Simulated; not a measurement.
# Cu4BaAs2, PBE: a self-consistent calculation at fixed positions

Program: an electronic-structure code (development build), plane waves with its own PAW datasets. The cell is strained, with displaced atoms. It was generated, and needn't be a real material.

## Input

Lengths are in Å, energies in eV and positions fractional. Keys for the starting density, mixing and convergence are left out.

```yaml
crystal:
  lattice:
    - [2.140178, 3.690804, -0.005748]
    - [-2.133332, 3.686852, -0.0088]
    - [0.003598, -2.475402, 8.205831]
  atoms:
    - { symbol: Cu, position: [0.074931, 0.138172, 0.434416] }
    - { symbol: Cu, position: [0.825257, 0.832222, 0.552475] }
    - { symbol: Cu, position: [0.437399, 0.430305, 0.354255] }
    - { symbol: Cu, position: [0.616875, 0.515362, 0.67602] }
    - { symbol: Ba, position: [0.940491, 0.969653, 0.983488] }
    - { symbol: As, position: [0.293173, 0.256813, 0.728751] }
    - { symbol: As, position: [0.701517, 0.77399, 0.267337] }
kpoints:
  mp_grid: { grid: [5, 5, 3], shift: [0.5, 0.0, 0.0] }
magnetization:
  spin_polarized: false
scf:
  occupations: { method: fermi_dirac }
  lower_state_search: "off"
hamiltonian:
  pseudopotentials: { kind: paw }
  xc: pbe
basis:
  ecutwfc: 420
```

## Result

- Free energy: -42164.4263 eV per cell, -6023.4895 eV per atom (its zero depends on the PAW datasets)
- Energy extrapolated to zero smearing: -42164.3973 eV per cell
- Valence electrons: 116
- k-points at the start of the run: 38
- Spin: not polarised

Electrons near each atom are the smooth valence density's integral over a sphere (radii in Å: Cu 1.40, Ba 1.40, As 1.40). The spheres may overlap, only waves up to 11 Å⁻¹ are summed, and the values aren't ionic charges.

| Atom | Electrons |
|---|---|
| Cu 1 | 18.64 |
| Cu 2 | 18.67 |
| Cu 3 | 18.62 |
| Cu 4 | 18.69 |
| Ba 5 | 7.43 |
| As 6 | 14.26 |
| As 7 | 14.18 |

Long-wave Fourier components of the smooth valence density, as its integral over the cell times exp(-iG·r), in electrons:

| h k l | d, Å | Re | Im |
|---|---|---|---|
| 0 0 1 | 8.201 | -48.3 | 1.27 |
| 0 0 2 | 4.101 | -8.01 | 5.22 |
| 1 0 0 | 3.659 | -7.12 | 13.0 |
| 0 1 0 | 3.652 | -6.20 | -2.73 |
| 1 1 -1 | 3.650 | -3.57 | 4.25 |
| 1 0 -1 | 3.545 | -0.21 | -4.39 |
| 0 1 -1 | 3.542 | -2.85 | 8.46 |
| 1 1 0 | 3.530 | -1.73 | 1.98 |
| 1 0 1 | 3.170 | -1.84 | -7.18 |
| 1 1 -2 | 3.169 | 10.5 | -6.09 |
| 0 1 1 | 3.163 | 8.09 | -3.30 |
| 0 1 -2 | 2.959 | 8.10 | 1.37 |
| 1 0 -2 | 2.959 | 11.3 | 0.76 |
| 1 1 1 | 2.946 | 2.92 | -0.96 |

This state isn't known to be the ground state.
